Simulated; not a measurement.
# Ta2Se4V2, PBE with spin-orbit coupling: a self-consistent calculation at fixed positions

Program: an electronic-structure code (development build), plane waves with its own PAW datasets. The cell is a known structure type with other elements put in, at an estimated volume. It was generated, and needn't be a real material.

## Input

Lengths are in Å, energies in eV and positions fractional. Keys for the starting density, mixing and convergence are left out.

```yaml
crystal:
  lattice:
    - [1.65423377, 2.86521427, 0.0]
    - [-1.65423377, 2.86521427, 0.0]
    - [0.0, 0.0, 17.44910034]
  atoms:
    - { symbol: Ta, position: [0.3333, 0.3334, 0.25] }
    - { symbol: Ta, position: [0.6666, 0.6667, 0.75] }
    - { symbol: Se, position: [0.0, 0.0, 0.1606] }
    - { symbol: Se, position: [0.0, 0.0, 0.6606] }
    - { symbol: Se, position: [0.0, 0.0, 0.3394] }
    - { symbol: Se, position: [0.0, 0.0, 0.8394] }
    - { symbol: V, position: [0.0, 0.0, 0.0], spin: 2, spin_axis: [0.17313, -0.0199, -0.9847] }
    - { symbol: V, position: [0.0, 0.0, 0.5], spin: 2, spin_axis: [0.17313, -0.0199, -0.9847] }
kpoints:
  mp_grid: { grid: [6, 6, 1], shift: [0.0, 0.0, 0.5] }
magnetization:
  noncollinear: true
  spin_orbit: true
scf:
  occupations: { method: fermi_dirac }
hamiltonian:
  pseudopotentials: { kind: paw_fr }
  xc: pbe
basis:
  ecutwfc: 420
```

## Result

- Free energy: -47611.8343 eV per cell, -5951.4793 eV per atom (its zero depends on the PAW datasets)
- Energy extrapolated to zero smearing: -47611.7197 eV per cell
- Valence electrons: 116
- k-points at the start of the run: 36
- Spin: spinor wavefunctions
- Total spin moment of the cell: about (0.2, 0.0, -6.7) μB

Electrons near each atom are the smooth valence density's integral over a sphere (radii in Å: Ta 1.40, Se 1.40, V 1.40). The spheres may overlap, only waves up to 11 Å⁻¹ are summed, and the values aren't ionic charges. The spin moments are the program's own, under a smooth weight round each atom that overlaps its neighbours', so an atom can show some of a neighbour's spin and they needn't add up to the total.

| Atom | Electrons | Spin moment (x, y, z), μB |
|---|---|---|
| Ta 1 | 11.72 | 0.00, 0.00, -0.01 |
| Ta 2 | 11.72 | 0.00, 0.00, -0.01 |
| Se 3 | 15.46 | 0.00, 0.00, 0.01 |
| Se 4 | 15.46 | 0.00, 0.00, 0.01 |
| Se 5 | 15.46 | 0.00, 0.00, 0.01 |
| Se 6 | 15.46 | 0.00, 0.00, 0.01 |
| V 7 | 11.63 | 0.06, -0.01, -2.46 |
| V 8 | 11.63 | 0.06, -0.01, -2.46 |

Long-wave Fourier components of the smooth valence density, as its integral over the cell times exp(-iG·r), in electrons:

| h k l | d, Å | Re | Im |
|---|---|---|---|
| 0 0 2 | 8.725 | -25.6 | 0.00 |
| 0 0 4 | 4.362 | 5.97 | 0.00 |
| 0 0 6 | 2.908 | 45.2 | 0.00 |
| 0 1 0 | 2.865 | 52.1 | 0.00 |
| 1 0 0 | 2.865 | 52.1 | 0.00 |
| 1 1 0 | 2.865 | 52.1 | 0.00 |
| 0 1 1 | 2.827 | -10.7 | 0.00 |
| 0 1 -1 | 2.827 | 10.7 | 0.00 |
| 1 0 1 | 2.827 | -10.7 | 0.00 |
| 1 0 -1 | 2.827 | 10.7 | 0.00 |
| 1 1 1 | 2.827 | 10.7 | 0.00 |
| 1 1 -1 | 2.827 | -10.7 | 0.00 |
| 0 1 2 | 2.722 | 3.67 | 0.00 |
| 0 1 -2 | 2.722 | 3.67 | 0.00 |

This state isn't known to be the ground state.
